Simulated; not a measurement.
# SnInAu2, r2SCAN with spin-orbit coupling: a self-consistent calculation at fixed positions

Program: an electronic-structure code (development build), plane waves with its own PAW datasets. The cell is a known structure type with other elements put in, then strained and with its atoms displaced. It was generated, and needn't be a real material.

## Input

Lengths are in Å, energies in eV and positions fractional. Keys for the starting density, mixing and convergence are left out.

```yaml
crystal:
  lattice:
    - [-0.106119, 3.852197, 3.396986]
    - [3.510425, 0.051034, 3.239833]
    - [3.478803, 3.663423, 0.082655]
  atoms:
    - { symbol: Sn, position: [0.495834, 0.524594, 0.475835] }
    - { symbol: In, position: [0.013535, 0.996339, 0.001144] }
    - { symbol: Au, position: [0.266964, 0.246214, 0.261562] }
    - { symbol: Au, position: [0.747299, 0.764922, 0.732056] }
kpoints:
  mp_grid: { grid: [4, 5, 5], shift: [0.5, 0.5, 0.5] }
magnetization:
  noncollinear: true
  spin_orbit: true
scf:
  occupations: { method: fermi_dirac }
hamiltonian:
  pseudopotentials: { kind: paw_fr }
  xc: r2scan
basis:
  ecutwfc: 500
```

## Result

- Free energy: -37907.4927 eV per cell, -9476.8732 eV per atom (its zero depends on the PAW datasets)
- Energy extrapolated to zero smearing: -37907.4528 eV per cell
- Valence electrons: 65
- k-points at the start of the run: 50
- Spin: spinor wavefunctions, with every site's spin moment under 0.01 μB

Electrons near each atom are the smooth valence density's integral over a sphere (radii in Å: Sn 1.40, In 1.40, Au 1.40). The spheres may overlap, only waves up to 11 Å⁻¹ are summed, and the values aren't ionic charges.

| Atom | Electrons |
|---|---|
| Sn 1 | 12.13 |
| In 2 | 11.38 |
| Au 3 | 17.82 |
| Au 4 | 17.81 |

Long-wave Fourier components of the smooth valence density, as its integral over the cell times exp(-iG·r), in electrons:

| h k l | d, Å | Re | Im |
|---|---|---|---|
| 1 0 0 | 4.217 | -2.56 | -0.99 |
| 1 1 1 | 4.057 | 2.03 | -1.04 |
| 0 1 0 | 3.967 | 1.10 | 1.67 |
| 0 0 1 | 3.934 | -3.21 | -1.60 |
| 1 0 1 | 3.724 | -8.99 | 1.55 |
| 0 1 1 | 3.545 | -8.86 | 0.51 |
| 1 1 0 | 3.271 | -8.43 | 0.39 |
| 1 -1 0 | 2.616 | 33.9 | 0.35 |
| 2 1 1 | 2.545 | 32.8 | -2.70 |
| 1 1 2 | 2.522 | 32.3 | -0.08 |
| 1 0 -1 | 2.428 | 31.3 | -2.50 |
| 1 2 1 | 2.381 | 30.5 | -2.84 |
| 0 1 -1 | 2.378 | 30.0 | -2.72 |
| 2 0 1 | 2.281 | 3.25 | -2.51 |

This state isn't known to be the ground state.
